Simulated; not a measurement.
# PdN2Sr4, r2SCAN: a self-consistent calculation at fixed positions

Program: an electronic-structure code (development build), plane waves with its own PAW datasets. The cell is a crystal's, with a point defect. It was generated, and needn't be a real material.

## Input

Lengths are in Å, energies in eV and positions fractional. Keys for the starting density, mixing and convergence are left out.

```yaml
crystal:
  lattice:
    - [3.711225, 0.024229, -0.053031]
    - [1.794864, -9.205959, 0.083596]
    - [0.073376, 0.060766, -5.067404]
  atoms:
    - { symbol: Pd, position: [0.975754, 0.090511, 0.241335] }
    - { symbol: "N", position: [0.751224, 0.392227, 0.735583] }
    - { symbol: "N", position: [0.199598, 0.602381, 0.252109] }
    - { symbol: Sr, position: [0.192172, 0.554985, 0.742156] }
    - { symbol: Sr, position: [0.762949, 0.427771, 0.228429] }
    - { symbol: Sr, position: [0.367331, 0.194073, 0.746064] }
    - { symbol: Sr, position: [0.606091, 0.792646, 0.228288] }
kpoints:
  mp_grid: { grid: [5, 2, 4], shift: [0.5, 0.0, 0.0] }
magnetization:
  spin_polarized: false
scf:
  occupations: { method: fermi_dirac }
  lower_state_search: "off"
hamiltonian:
  pseudopotentials: { kind: paw }
  xc: r2scan
basis:
  ecutwfc: 500
```

## Result

- Free energy: -21979.3038 eV per cell, -3139.9005 eV per atom (its zero depends on the PAW datasets)
- Energy extrapolated to zero smearing: -21979.2678 eV per cell
- Valence electrons: 68
- k-points at the start of the run: 22
- Spin: not polarised

Electrons near each atom are the smooth valence density's integral over a sphere (radii in Å: Pd 1.40, N 1.02, Sr 1.40). The spheres may overlap, only waves up to 11 Å⁻¹ are summed, and the values aren't ionic charges.

| Atom | Electrons |
|---|---|
| Pd 1 | 17.20 |
| N 2 | 4.82 |
| N 3 | 4.80 |
| Sr 4 | 8.33 |
| Sr 5 | 8.28 |
| Sr 6 | 8.10 |
| Sr 7 | 8.09 |

Long-wave Fourier components of the smooth valence density, as its integral over the cell times exp(-iG·r), in electrons:

| h k l | d, Å | Re | Im |
|---|---|---|---|
| 0 1 0 | 9.216 | -4.49 | -10.1 |
| 0 0 1 | 5.065 | 1.77 | -15.4 |
| 0 2 0 | 4.608 | 7.21 | -13.5 |
| 0 1 -1 | 4.484 | -4.46 | 12.5 |
| 0 1 1 | 4.395 | 5.89 | -11.8 |
| 1 0 0 | 3.646 | 8.96 | 1.86 |
| 1 1 0 | 3.628 | 8.51 | -5.55 |
| 0 2 -1 | 3.449 | 5.60 | 4.57 |
| 0 2 1 | 3.369 | -5.71 | -3.99 |
| 1 -1 0 | 3.194 | 1.95 | 6.87 |
| 1 2 0 | 3.158 | -3.56 | -12.4 |
| 0 3 0 | 3.072 | -9.64 | -13.1 |
| 1 0 1 | 3.006 | 10.3 | -9.71 |
| 1 1 1 | 2.982 | -11.8 | -13.2 |

This state isn't known to be the ground state.
